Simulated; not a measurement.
# Se4C2Tl2, PBE: a self-consistent calculation at fixed positions

Program: an electronic-structure code (development build), plane waves with its own PAW datasets. The cell is a known structure type with other elements put in, at an estimated volume. It was generated, and needn't be a real material.

## Input

Lengths are in Å, energies in eV and positions fractional. Keys for the starting density, mixing and convergence are left out.

```yaml
crystal:
  lattice:
    - [1.724578, 2.987053, 0.0]
    - [-1.724578, 2.987053, 0.0]
    - [0.0, 0.0, 15.247334]
  atoms:
    - { symbol: Se, position: [0.3333, 0.3334, 0.141] }
    - { symbol: Se, position: [0.6666, 0.6667, 0.641] }
    - { symbol: Se, position: [0.3333, 0.3334, 0.359] }
    - { symbol: Se, position: [0.6667, 0.6667, 0.859] }
    - { symbol: C, position: [0.0, 0.0, 0.25] }
    - { symbol: C, position: [0.0, 0.0, 0.75] }
    - { symbol: Tl, position: [0.0, 0.0, 0.0] }
    - { symbol: Tl, position: [0.0, 0.0, 0.5] }
kpoints:
  mp_grid: { grid: [6, 6, 2], shift: [0.0, 0.0, 0.0] }
magnetization:
  spin_polarized: false
scf:
  occupations: { method: fermi_dirac, width: 0.1111 }
  lower_state_search: "off"
hamiltonian:
  pseudopotentials: { kind: paw }
  xc: pbe
basis:
  ecutwfc: 420
```

## Result

- Free energy: -45255.7496 eV per cell, -5656.9687 eV per atom (its zero depends on the PAW datasets)
- Energy extrapolated to zero smearing: -45255.6738 eV per cell
- Valence electrons: 98
- k-points at the start of the run: 26
- Spin: not polarised

Electrons near each atom are the smooth valence density's integral over a sphere (radii in Å: Se 1.40, C 1.06, Tl 1.40). The spheres may overlap, only waves up to 11 Å⁻¹ are summed, and the values aren't ionic charges.

| Atom | Electrons |
|---|---|
| Se 1 | 14.77 |
| Se 2 | 14.77 |
| Se 3 | 14.77 |
| Se 4 | 14.77 |
| C 5 | 3.03 |
| C 6 | 3.03 |
| Tl 7 | 11.29 |
| Tl 8 | 11.29 |

Long-wave Fourier components of the smooth valence density, as its integral over the cell times exp(-iG·r), in electrons:

| h k l | d, Å | Re | Im |
|---|---|---|---|
| 0 0 2 | 7.624 | 3.91 | 0.00 |
| 0 0 4 | 3.812 | -23.0 | 0.00 |
| 0 1 0 | 2.987 | -3.49 | 0.01 |
| 1 1 0 | 2.987 | -3.49 | 0.00 |
| 1 0 0 | 2.987 | -3.49 | 0.00 |
| 0 1 1 | 2.931 | -28.5 | 0.01 |
| 0 1 -1 | 2.931 | 28.5 | -0.01 |
| 1 1 1 | 2.931 | 28.5 | 0.00 |
| 1 1 -1 | 2.931 | -28.5 | 0.01 |
| 1 0 1 | 2.931 | -28.5 | 0.00 |
| 1 0 -1 | 2.931 | 28.5 | 0.01 |
| 0 1 2 | 2.781 | 12.8 | 0.00 |
| 0 1 -2 | 2.781 | 12.8 | 0.00 |
| 1 1 2 | 2.781 | 12.8 | -0.01 |

This state isn't known to be the ground state.
